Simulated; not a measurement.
# Yb2Cu2Si2, PBE +U: a self-consistent calculation at fixed positions

Program: an electronic-structure code (development build), plane waves with its own PAW datasets. The cell is strained, with displaced atoms. It was generated, and needn't be a real material.

## Input

Lengths are in Å, energies in eV and positions fractional. Keys for the starting density, mixing and convergence are left out.

```yaml
crystal:
  lattice:
    - [2.036833, 3.564059, 0.00941]
    - [-2.052843, 3.573302, 0.007177]
    - [0.003867, 0.016579, 7.124032]
  atoms:
    - { symbol: Yb, position: [0.032465, 0.969471, 0.945633] }
    - { symbol: Yb, position: [0.058607, 0.949236, 0.497828] }
    - { symbol: Cu, position: [0.205914, 0.384415, 0.286313] }
    - { symbol: Cu, position: [0.758103, 0.673292, 0.722386] }
    - { symbol: Si, position: [0.44676, 0.289592, 0.769928] }
    - { symbol: Si, position: [0.651782, 0.687667, 0.285948] }
kpoints:
  mp_grid: { grid: [5, 5, 3], shift: [0.5, 0.5, 0.0] }
magnetization:
  spin_polarized: true
scf:
  occupations: { method: fermi_dirac, width: 0.0734 }
hamiltonian:
  pseudopotentials: { kind: paw }
  xc: pbe
  hubbard:
    projectors: all-electron-ortho-atomic
    sites:
      - { species: Cu, l: d, u_eff: 2.08 }
      - { species: Yb, l: f, u_eff: 3.04 }
basis:
  ecutwfc: 420
```

## Result

- Free energy: -42110.2231 eV per cell, -7018.3705 eV per atom (its zero depends on the PAW datasets)
- Energy extrapolated to zero smearing: -42110.1793 eV per cell
- Valence electrons: 94
- k-points at the start of the run: 38
- Spin: collinear, with every site's spin moment under 0.01 μB

Electrons near each atom are the smooth valence density's integral over a sphere (radii in Å: Yb 1.40, Cu 1.40, Si 1.40). The spheres may overlap, only waves up to 11 Å⁻¹ are summed, and the values aren't ionic charges.

| Atom | Electrons |
|---|---|
| Yb 1 | 22.34 |
| Yb 2 | 22.44 |
| Cu 3 | 19.00 |
| Cu 4 | 18.98 |
| Si 5 | 3.77 |
| Si 6 | 3.85 |

Long-wave Fourier components of the smooth valence density, as its integral over the cell times exp(-iG·r), in electrons:

| h k l | d, Å | Re | Im |
|---|---|---|---|
| 0 0 1 | 7.124 | -8.81 | 7.38 |
| 1 1 0 | 3.569 | 7.72 | 1.08 |
| 0 0 2 | 3.562 | 0.20 | 14.7 |
| 0 1 0 | 3.555 | 14.9 | 12.5 |
| 1 0 0 | 3.542 | 37.0 | -8.75 |
| 1 1 1 | 3.197 | 16.0 | 5.34 |
| 1 1 -1 | 3.185 | -7.23 | -4.61 |
| 0 1 1 | 3.183 | -18.0 | 6.85 |
| 0 1 -1 | 3.179 | 24.7 | -12.4 |
| 1 0 1 | 3.175 | -27.5 | 4.87 |
| 1 0 -1 | 3.167 | 25.0 | 1.67 |
| 1 1 2 | 2.527 | 43.0 | 6.47 |
| 0 1 2 | 2.518 | 46.0 | 10.6 |
| 1 0 2 | 2.515 | 33.6 | 1.65 |

This state isn't known to be the ground state.
